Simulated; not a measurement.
# Br4Cl2Cd2Bi2, revPBE: a self-consistent calculation at fixed positions

Program: an electronic-structure code (development build), plane waves with its own PAW datasets. The cell is a known structure type with other elements put in, then strained and with its atoms displaced. It was generated, and needn't be a real material.

## Input

Lengths are in Å, energies in eV and positions fractional. Keys for the starting density, mixing and convergence are left out.

```yaml
crystal:
  lattice:
    - [8.7107, 0.02263, -0.124546]
    - [0.012347, 4.816695, -0.01611]
    - [-1.487734, -0.026716, 6.962504]
  atoms:
    - { symbol: Br, position: [0.86483, 0.260504, 0.512687] }
    - { symbol: Br, position: [0.155713, 0.771371, 0.472961] }
    - { symbol: Br, position: [0.417677, 0.239826, 0.612893] }
    - { symbol: Br, position: [0.547152, 0.757383, 0.507948] }
    - { symbol: Cl, position: [0.799699, 0.77225, 0.010165] }
    - { symbol: Cl, position: [0.18424, 0.256646, 0.969] }
    - { symbol: Cd, position: [0.937666, 0.790483, 0.679059] }
    - { symbol: Cd, position: [0.117172, 0.252619, 0.387939] }
    - { symbol: Bi, position: [0.615749, 0.309699, 0.331689] }
    - { symbol: Bi, position: [0.388393, 0.752846, 0.708036] }
kpoints:
  mp_grid: { grid: [2, 4, 3], shift: [0.5, 0.5, 0.5] }
magnetization:
  spin_polarized: false
scf:
  occupations: { method: fermi_dirac, width: 0.0149 }
  lower_state_search: "off"
hamiltonian:
  pseudopotentials: { kind: paw }
  xc: revpbe
basis:
  ecutwfc: 420
```

## Result

- Free energy: -54642.1524 eV per cell, -5464.2152 eV per atom (its zero depends on the PAW datasets)
- Energy extrapolated to zero smearing: -54642.1507 eV per cell
- Valence electrons: 112
- k-points at the start of the run: 12
- Spin: not polarised

Electrons near each atom are the smooth valence density's integral over a sphere (radii in Å: Br 1.40, Cl 1.28, Cd 1.40, Bi 1.40). The spheres may overlap, only waves up to 11 Å⁻¹ are summed, and the values aren't ionic charges.

| Atom | Electrons |
|---|---|
| Br 1 | 6.48 |
| Br 2 | 6.56 |
| Br 3 | 6.50 |
| Br 4 | 6.64 |
| Cl 5 | 6.13 |
| Cl 6 | 6.14 |
| Cd 7 | 18.73 |
| Cd 8 | 18.93 |
| Bi 9 | 13.07 |
| Bi 10 | 13.38 |

Long-wave Fourier components of the smooth valence density, as its integral over the cell times exp(-iG·r), in electrons:

| h k l | d, Å | Re | Im |
|---|---|---|---|
| 1 0 0 | 8.492 | 11.7 | -6.60 |
| 0 0 1 | 6.940 | -40.8 | 10.2 |
| 1 0 -1 | 6.079 | -6.65 | 3.38 |
| 1 0 1 | 4.869 | -1.43 | 7.26 |
| 0 1 0 | 4.817 | 1.39 | 0.07 |
| 2 0 0 | 4.246 | 12.0 | -3.91 |
| 1 1 0 | 4.196 | -3.49 | -0.41 |
| 1 -1 0 | 4.183 | 15.6 | -1.39 |
| 2 0 -1 | 4.046 | 23.7 | -2.98 |
| 0 1 -1 | 3.969 | 36.7 | -0.59 |
| 0 1 1 | 3.945 | -36.6 | 13.5 |
| 1 1 -1 | 3.791 | 2.35 | 3.56 |
| 1 -1 -1 | 3.760 | -0.62 | -1.13 |
| 1 0 -2 | 3.497 | -1.67 | -4.27 |

This state isn't known to be the ground state.
